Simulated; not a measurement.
# CH3, r2SCAN: a self-consistent calculation at fixed positions

Program: an electronic-structure code (development build), plane waves with its own PAW datasets. The system is an isolated atom, molecule or cluster in a periodic box.

## Input

Lengths are in Å, energies in eV and positions fractional. Keys for the starting density, mixing and convergence are left out.

```yaml
crystal:
  lattice:
    - [9.376054, 0.0, 0.0]
    - [0.0, 9.352602, 0.0]
    - [0.0, 0.0, 9.264558]
  atoms:
    - { symbol: C, position: [0.511284756, 0.530072674, 0.486427128], spin: 1.0 }
    - { symbol: H, position: [0.551985782, 0.429226812, 0.437305553], spin: 0.0 }
    - { symbol: H, position: [0.412789873, 0.499354565, 0.54464612], spin: 0.0 }
    - { symbol: H, position: [0.587210127, 0.570773188, 0.562694447], spin: 0.0 }
kpoints:
  mp_grid: { grid: [1, 1, 1], shift: [0.0, 0.0, 0.0] }
magnetization:
  spin_polarized: true
scf:
  occupations: { method: fermi_dirac }
hamiltonian:
  pseudopotentials: { kind: paw }
  xc: r2scan
basis:
  ecutwfc: 500
```

## Result

- Free energy: -298.0088 eV per cell, -74.5022 eV per atom (its zero depends on the PAW datasets)
- Energy extrapolated to zero smearing: -298.0088 eV per cell
- Valence electrons: 7
- k-points at the start of the run: 1
- Spin: collinear
- Total spin moment of the cell: about 1.0 μB

Electrons near each atom are the smooth valence density's integral over a sphere (radii in Å: C 1.06, H 0.66). The spheres may overlap, only waves up to 11 Å⁻¹ are summed, and the values aren't ionic charges. The spin moments are the program's own, from other spheres that don't overlap.

| Atom | Electrons | Spin moment, μB |
|---|---|---|
| C 1 | 4.16 | 0.18 |
| H 2 | 0.84 | 0.00 |
| H 3 | 0.85 | 0.00 |
| H 4 | 0.89 | 0.00 |

Long-wave Fourier components of the smooth valence density, as its integral over the cell times exp(-iG·r), in electrons:

| h k l | d, Å | Re | Im |
|---|---|---|---|
| 1 0 0 | 9.376 | -6.32 | 0.56 |
| 0 1 0 | 9.353 | -6.38 | 0.75 |
| 0 0 1 | 9.265 | -6.43 | -0.11 |
| 1 1 0 | 6.622 | 5.65 | -1.13 |
| 1 -1 0 | 6.622 | 5.89 | 0.21 |
| 1 0 1 | 6.590 | 5.90 | -0.34 |
| 1 0 -1 | 6.590 | 5.74 | -0.65 |
| 0 1 1 | 6.582 | 5.67 | -0.61 |
| 0 1 -1 | 6.582 | 6.09 | -0.79 |
| 1 1 1 | 5.387 | -5.12 | 0.81 |
| 1 1 -1 | 5.387 | -5.31 | 1.26 |
| 1 -1 1 | 5.387 | -5.69 | -0.25 |
| 1 -1 -1 | 5.387 | -5.17 | -0.18 |
| 2 0 0 | 4.688 | 4.63 | -0.93 |

This state isn't known to be the ground state.
